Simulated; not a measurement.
# Tl4S, a composed functional: a self-consistent calculation at fixed positions

Program: an electronic-structure code (development build), plane waves with its own PAW datasets. The cell is a known structure type with other elements put in, then strained and with its atoms displaced. It was generated, and needn't be a real material.

## Input

Lengths are in Å, energies in eV and positions fractional. Keys for the starting density, mixing and convergence are left out.

```yaml
crystal:
  lattice:
    - [5.015835, -0.109275, 0.101988]
    - [-0.109275, 5.1535, 0.073605]
    - [0.101988, 0.073605, 5.118131]
  atoms:
    - { symbol: Tl, position: [0.016236, 0.015856, 0.97713] }
    - { symbol: Tl, position: [0.984635, 0.488342, 0.481904] }
    - { symbol: Tl, position: [0.495614, 0.989712, 0.47196] }
    - { symbol: Tl, position: [0.515246, 0.493775, 0.004122] }
    - { symbol: S, position: [0.488765, 0.501915, 0.507853] }
kpoints:
  mp_grid: { grid: [4, 4, 4], shift: [0.5, 0.5, 0.0] }
magnetization:
  spin_polarized: false
scf:
  occupations: { method: fermi_dirac }
  lower_state_search: "off"
hamiltonian:
  pseudopotentials: { kind: paw }
  xc: { exchange: { rpbe: 0.61, b88: 0.39 }, correlation: lyp }
basis:
  ecutwfc: 420
```

## Result

- Free energy: -46723.3480 eV per cell, -9344.6696 eV per atom (its zero depends on the PAW datasets)
- Energy extrapolated to zero smearing: -46723.2743 eV per cell
- Valence electrons: 58
- k-points at the start of the run: 32
- Spin: not polarised

Electrons near each atom are the smooth valence density's integral over a sphere (radii in Å: Tl 1.40, S 1.32). The spheres may overlap, only waves up to 11 Å⁻¹ are summed, and the values aren't ionic charges.

| Atom | Electrons |
|---|---|
| Tl 1 | 11.23 |
| Tl 2 | 11.39 |
| Tl 3 | 11.38 |
| Tl 4 | 11.36 |
| S 5 | 5.66 |

Long-wave Fourier components of the smooth valence density, as its integral over the cell times exp(-iG·r), in electrons:

| h k l | d, Å | Re | Im |
|---|---|---|---|
| 0 1 0 | 5.148 | -4.55 | -1.47 |
| 0 0 1 | 5.113 | -4.41 | -1.54 |
| 1 0 0 | 5.009 | -4.54 | 0.32 |
| 0 1 1 | 3.683 | 3.59 | -0.39 |
| 1 -1 0 | 3.671 | 3.40 | -0.74 |
| 1 0 1 | 3.654 | 3.61 | 1.38 |
| 0 1 -1 | 3.575 | 3.21 | -1.77 |
| 1 1 0 | 3.514 | 3.28 | -3.96 |
| 1 0 -1 | 3.507 | 3.04 | -2.02 |
| 1 -1 1 | 2.995 | 24.6 | 1.68 |
| 1 -1 -1 | 2.970 | 24.4 | -4.19 |
| 1 1 1 | 2.965 | 24.1 | 2.75 |
| 1 1 -1 | 2.832 | 23.0 | -2.85 |
| 0 2 0 | 2.574 | 24.7 | 0.83 |

This state isn't known to be the ground state.
